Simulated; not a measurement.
# In4As4Ca2, PBEsol: a self-consistent calculation at fixed positions

Program: an electronic-structure code (development build), plane waves with its own PAW datasets. The cell is a known structure type with other elements put in, at an estimated volume, with no exact symmetry. It was generated, and needn't be a real material.

## Input

Lengths are in Å, energies in eV and positions fractional. Keys for the starting density, mixing and convergence are left out.

```yaml
crystal:
  lattice:
    - [4.36095232, 0.00236013, -0.04017655]
    - [-2.17843266, 3.48932932, -0.12736206]
    - [-0.17168193, -0.72755628, 17.8762683]
  atoms:
    - { symbol: In, position: [0.318289, 0.665999, 0.177971] }
    - { symbol: In, position: [0.672439, 0.341667, 0.672406] }
    - { symbol: In, position: [0.336997, 0.657717, 0.320637] }
    - { symbol: In, position: [0.673716, 0.350488, 0.825188] }
    - { symbol: As, position: [0.32618, 0.651765, 0.601738] }
    - { symbol: As, position: [0.641504, 0.312533, 0.104151] }
    - { symbol: As, position: [0.318793, 0.674428, 0.898139] }
    - { symbol: As, position: [0.68186, 0.361364, 0.390365] }
    - { symbol: Ca, position: [0.004225, 0.020262, 0.001743] }
    - { symbol: Ca, position: [0.010339, 0.964031, 0.498194] }
kpoints:
  mp_grid: { grid: [5, 5, 1], shift: [0.0, 0.0, 0.5] }
magnetization:
  spin_polarized: false
scf:
  occupations: { method: methfessel_paxton, width: 0.1888 }
  lower_state_search: "off"
hamiltonian:
  pseudopotentials: { kind: paw }
  xc: pbesol
basis:
  ecutwfc: 420
```

## Result

- Free energy: -44946.2993 eV per cell, -4494.6299 eV per atom (its zero depends on the PAW datasets)
- Energy extrapolated to zero smearing: -44946.2998 eV per cell
- Valence electrons: 132
- k-points at the start of the run: 13
- Spin: not polarised

Electrons near each atom are the smooth valence density's integral over a sphere (radii in Å: In 1.40, As 1.40, Ca 1.40). The spheres may overlap, only waves up to 11 Å⁻¹ are summed, and the values aren't ionic charges.

| Atom | Electrons |
|---|---|
| In 1 | 11.51 |
| In 2 | 11.47 |
| In 3 | 11.54 |
| In 4 | 11.45 |
| As 5 | 14.12 |
| As 6 | 14.09 |
| As 7 | 14.09 |
| As 8 | 14.13 |
| Ca 9 | 8.42 |
| Ca 10 | 8.44 |

Long-wave Fourier components of the smooth valence density, as its integral over the cell times exp(-iG·r), in electrons:

| h k l | d, Å | Re | Im |
|---|---|---|---|
| 0 0 1 | 17.827 | 0.25 | -1.33 |
| 0 0 2 | 8.914 | 3.98 | -0.10 |
| 0 0 3 | 5.942 | 1.21 | 2.53 |
| 0 0 4 | 4.457 | -39.2 | -1.82 |
| 1 -1 0 | 3.696 | -27.1 | -2.89 |
| 1 0 0 | 3.696 | -25.6 | -1.81 |
| 1 0 -1 | 3.662 | 2.39 | -2.71 |
| 1 -1 1 | 3.639 | 1.27 | 1.02 |
| 1 -1 -1 | 3.599 | -5.41 | 1.64 |
| 1 0 1 | 3.576 | -4.72 | 0.13 |
| 0 0 5 | 3.566 | -0.17 | 0.82 |
| 1 0 -2 | 3.488 | 18.2 | -3.57 |
| 0 1 0 | 3.482 | -29.2 | 1.25 |
| 0 1 -1 | 3.472 | 0.83 | -2.41 |

This state isn't known to be the ground state.
